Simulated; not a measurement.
# V2Pt2Ni2, a composed functional: a self-consistent calculation at fixed positions

Program: an electronic-structure code (development build), plane waves with its own PAW datasets. The cell is a known structure type with other elements put in, at an estimated volume. It was generated, and needn't be a real material.

## Input

Lengths are in Å, energies in eV and positions fractional. Keys for the starting density, mixing and convergence are left out.

```yaml
crystal:
  lattice:
    - [4.12317347, 0.0, 0.0]
    - [-2.06158623, 3.57077507, 0.0]
    - [0.0, 0.0, 5.31210982]
  atoms:
    - { symbol: V, position: [0.3333, 0.6667, 0.75] }
    - { symbol: V, position: [0.6666, 0.3333, 0.25] }
    - { symbol: Pt, position: [0.3333, 0.6667, 0.25] }
    - { symbol: Pt, position: [0.6666, 0.3333, 0.75] }
    - { symbol: Ni, position: [0.0, 0.0, 0.0] }
    - { symbol: Ni, position: [0.0, 0.0, 0.5] }
kpoints:
  mp_grid: { grid: [5, 5, 4], shift: [0.0, 0.0, 0.5] }
magnetization:
  spin_polarized: false
scf:
  occupations: { method: fermi_dirac, width: 0.123 }
  lower_state_search: "off"
hamiltonian:
  pseudopotentials: { kind: paw }
  xc: { exchange: { rpw86: 0.3, pbe: 0.7 }, correlation: lyp }
basis:
  ecutwfc: 420
```

## Result

- Free energy: -42601.3015 eV per cell, -7100.2169 eV per atom (its zero depends on the PAW datasets)
- Energy extrapolated to zero smearing: -42601.1406 eV per cell
- Valence electrons: 98
- k-points at the start of the run: 18
- Spin: not polarised

Electrons near each atom are the smooth valence density's integral over a sphere (radii in Å: V 1.40, Pt 1.40, Ni 1.38). The spheres may overlap, only waves up to 11 Å⁻¹ are summed, and the values aren't ionic charges.

| Atom | Electrons |
|---|---|
| V 1 | 12.73 |
| V 2 | 12.73 |
| Pt 3 | 17.41 |
| Pt 4 | 17.41 |
| Ni 5 | 17.87 |
| Ni 6 | 17.87 |

Long-wave Fourier components of the smooth valence density, as its integral over the cell times exp(-iG·r), in electrons:

| h k l | d, Å | Re | Im |
|---|---|---|---|
| 0 1 0 | 3.571 | 7.57 | 0.00 |
| 1 -1 0 | 3.571 | 7.56 | -0.01 |
| 1 0 0 | 3.571 | 7.56 | -0.01 |
| 0 1 1 | 2.963 | 4.25 | 0.00 |
| 0 1 -1 | 2.963 | -4.25 | 0.00 |
| 1 0 1 | 2.963 | -4.24 | 0.00 |
| 1 0 -1 | 2.963 | 4.24 | 0.00 |
| 1 -1 1 | 2.963 | 4.24 | 0.00 |
| 1 -1 -1 | 2.963 | -4.24 | 0.00 |
| 0 0 2 | 2.656 | -8.80 | 0.00 |
| 0 1 2 | 2.131 | 35.3 | 0.00 |
| 0 1 -2 | 2.131 | 35.3 | 0.00 |
| 1 0 2 | 2.131 | 35.3 | 0.00 |
| 1 0 -2 | 2.131 | 35.3 | 0.00 |

This state isn't known to be the ground state.
